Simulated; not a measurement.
# O8I2Pr2Bi4, PBEsol +U: a self-consistent calculation at fixed positions

Program: an electronic-structure code (development build), plane waves with its own PAW datasets. The cell is strained, with displaced atoms. It was generated, and needn't be a real material.

## Input

Lengths are in Å, energies in eV and positions fractional. Keys for the starting density, mixing and convergence are left out.

```yaml
crystal:
  lattice:
    - [7.887274, 0.046464, 0.080601]
    - [0.023232, 3.928033, 0.120287]
    - [0.09767, 0.291518, 9.583996]
  atoms:
    - { symbol: O, position: [0.242484, 0.992474, 0.84581] }
    - { symbol: O, position: [0.742878, 0.015869, 0.846722] }
    - { symbol: O, position: [0.995902, 0.50349, 0.845742] }
    - { symbol: O, position: [0.502229, 0.452393, 0.856881] }
    - { symbol: O, position: [0.246072, 0.995872, 0.147809] }
    - { symbol: O, position: [0.75372, 0.012292, 0.15666] }
    - { symbol: O, position: [0.997731, 0.487053, 0.143105] }
    - { symbol: O, position: [0.507953, 0.508212, 0.146004] }
    - { symbol: I, position: [0.986996, 0.97522, 0.499238] }
    - { symbol: I, position: [0.494575, 0.002407, 0.503699] }
    - { symbol: Pr, position: [0.003578, 0.005051, 0.992229], spin: 2.0 }
    - { symbol: Pr, position: [0.494496, 0.960162, 0.002842], spin: -2.0 }
    - { symbol: Bi, position: [0.255383, 0.474859, 0.742721] }
    - { symbol: Bi, position: [0.727421, 0.449352, 0.735452] }
    - { symbol: Bi, position: [0.272298, 0.486995, 0.269278] }
    - { symbol: Bi, position: [0.744615, 0.468706, 0.254419] }
  symmetry: { detect: false, time_reversal: true }
kpoints:
  mp_grid: { grid: [3, 5, 2], shift: [0.0, 0.5, 0.5] }
magnetization:
  spin_polarized: true
scf:
  occupations: { method: fermi_dirac }
  lower_state_search: "off"
hamiltonian:
  pseudopotentials: { kind: paw }
  xc: pbesol
  hubbard:
    projectors: all-electron-ortho-atomic
    sites: [{ species: Pr, l: f, u_eff: 5.7 }]
basis:
  ecutwfc: 420
```

## Result

- Free energy: -82009.1662 eV per cell, -5125.5729 eV per atom (its zero depends on the PAW datasets)
- Energy extrapolated to zero smearing: -82009.1662 eV per cell
- Valence electrons: 168
- k-points at the start of the run: 15
- Spin: collinear
- Total spin moment of the cell: about 0.0 μB

Electrons near each atom are the smooth valence density's integral over a sphere (radii in Å: O 0.95, I 1.40, Pr 1.40, Bi 1.40). The spheres may overlap, only waves up to 11 Å⁻¹ are summed, and the values aren't ionic charges. The spin moments are the program's own, from other spheres that don't overlap.

| Atom | Electrons | Spin moment, μB |
|---|---|---|
| O 1 | 5.72 | 0.00 |
| O 2 | 5.74 | 0.00 |
| O 3 | 5.64 | -0.01 |
| O 4 | 5.74 | 0.01 |
| O 5 | 5.64 | 0.00 |
| O 6 | 5.70 | 0.00 |
| O 7 | 5.62 | -0.01 |
| O 8 | 5.76 | 0.01 |
| I 9 | 15.10 | 0.00 |
| I 10 | 15.11 | 0.00 |
| Pr 11 | 10.47 | 1.89 |
| Pr 12 | 10.54 | -1.85 |
| Bi 13 | 12.80 | 0.00 |
| Bi 14 | 12.94 | 0.00 |
| Bi 15 | 12.66 | 0.00 |
| Bi 16 | 12.88 | 0.00 |

Long-wave Fourier components of the smooth valence density, as the integral over the cell of the density times exp(-iG·r), in electrons:

| h k l | d, Å | Re | Im |
|---|---|---|---|
| 0 0 1 | 9.569 | 15.1 | 0.93 |
| 1 0 0 | 7.886 | -4.19 | 0.77 |
| 1 0 1 | 6.146 | 1.08 | -0.28 |
| 1 0 -1 | 6.027 | -0.34 | -0.88 |
| 0 0 2 | 4.785 | -12.3 | 0.04 |
| 1 0 2 | 4.127 | 5.40 | 0.50 |
| 1 0 -2 | 4.055 | 0.19 | -1.86 |
| 2 0 0 | 3.943 | 1.33 | 1.80 |
| 0 1 0 | 3.922 | 1.31 | -6.00 |
| 0 1 1 | 3.709 | -4.19 | -0.06 |
| 2 0 1 | 3.671 | -1.28 | -2.77 |
| 2 0 -1 | 3.620 | -9.73 | -3.86 |
| 0 1 -1 | 3.554 | -9.60 | -1.69 |
| 1 1 0 | 3.527 | 6.69 | 1.64 |

This state isn't known to be the ground state. An open f shell has many self-consistent states, and a run often ends in a higher one.
